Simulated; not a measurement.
# Ni4SnMg, PBE: a self-consistent calculation at fixed positions

Program: an electronic-structure code (development build), plane waves with its own PAW datasets. The cell is a known structure type with other elements put in, then strained and with its atoms displaced. It was generated, and needn't be a real material.

## Input

Lengths are in Å, energies in eV and positions fractional. Keys for the starting density, mixing and convergence are left out.

```yaml
crystal:
  lattice:
    - [-0.087983, 3.520315, 3.557963]
    - [3.35018, -0.012518, 3.482499]
    - [3.417811, 3.512482, -0.080149]
  atoms:
    - { symbol: Ni, position: [0.687896, 0.636763, 0.596444] }
    - { symbol: Ni, position: [0.117768, 0.612084, 0.59143] }
    - { symbol: Ni, position: [0.68906, 0.629567, 0.12392] }
    - { symbol: Ni, position: [0.636633, 0.098926, 0.604829] }
    - { symbol: Sn, position: [0.976405, 0.974749, 0.035774] }
    - { symbol: Mg, position: [0.276341, 0.2286, 0.194286] }
kpoints:
  mp_grid: { grid: [5, 5, 5], shift: [0.5, 0.5, 0.5] }
magnetization:
  spin_polarized: false
scf:
  occupations: { method: fermi_dirac }
  lower_state_search: "off"
hamiltonian:
  pseudopotentials: { kind: paw }
  xc: pbe
basis:
  ecutwfc: 420
```

## Result

- Free energy: -31306.4486 eV per cell, -5217.7414 eV per atom (its zero depends on the PAW datasets)
- Energy extrapolated to zero smearing: -31306.3396 eV per cell
- Valence electrons: 96
- k-points at the start of the run: 63
- Spin: not polarised

Electrons near each atom are the smooth valence density's integral over a sphere (radii in Å: Ni 1.38, Sn 1.40, Mg 1.40). The spheres may overlap, only waves up to 11 Å⁻¹ are summed, and the values aren't ionic charges.

| Atom | Electrons |
|---|---|
| Ni 1 | 18.13 |
| Ni 2 | 17.92 |
| Ni 3 | 17.87 |
| Ni 4 | 17.90 |
| Sn 5 | 12.38 |
| Mg 6 | 9.04 |

Long-wave Fourier components of the smooth valence density, as its integral over the cell times exp(-iG·r), in electrons:

| h k l | d, Å | Re | Im |
|---|---|---|---|
| 1 0 0 | 4.110 | -1.56 | 23.3 |
| 0 0 1 | 4.097 | -14.1 | 5.88 |
| 0 1 0 | 3.993 | -8.70 | 17.3 |
| 1 1 1 | 3.973 | -8.24 | -16.3 |
| 1 1 0 | 3.558 | -14.7 | 5.80 |
| 1 0 1 | 3.523 | 1.33 | -3.35 |
| 0 1 1 | 3.425 | 4.26 | -4.00 |
| 1 0 -1 | 2.524 | 11.0 | -2.94 |
| 0 1 -1 | 2.505 | 12.2 | -3.55 |
| 2 1 1 | 2.501 | 12.6 | -1.57 |
| 1 -1 0 | 2.463 | 11.7 | -6.98 |
| 1 1 2 | 2.449 | 10.2 | 19.8 |
| 1 2 1 | 2.414 | 11.5 | 3.77 |
| 2 1 0 | 2.163 | 27.2 | 8.06 |

This state isn't known to be the ground state.
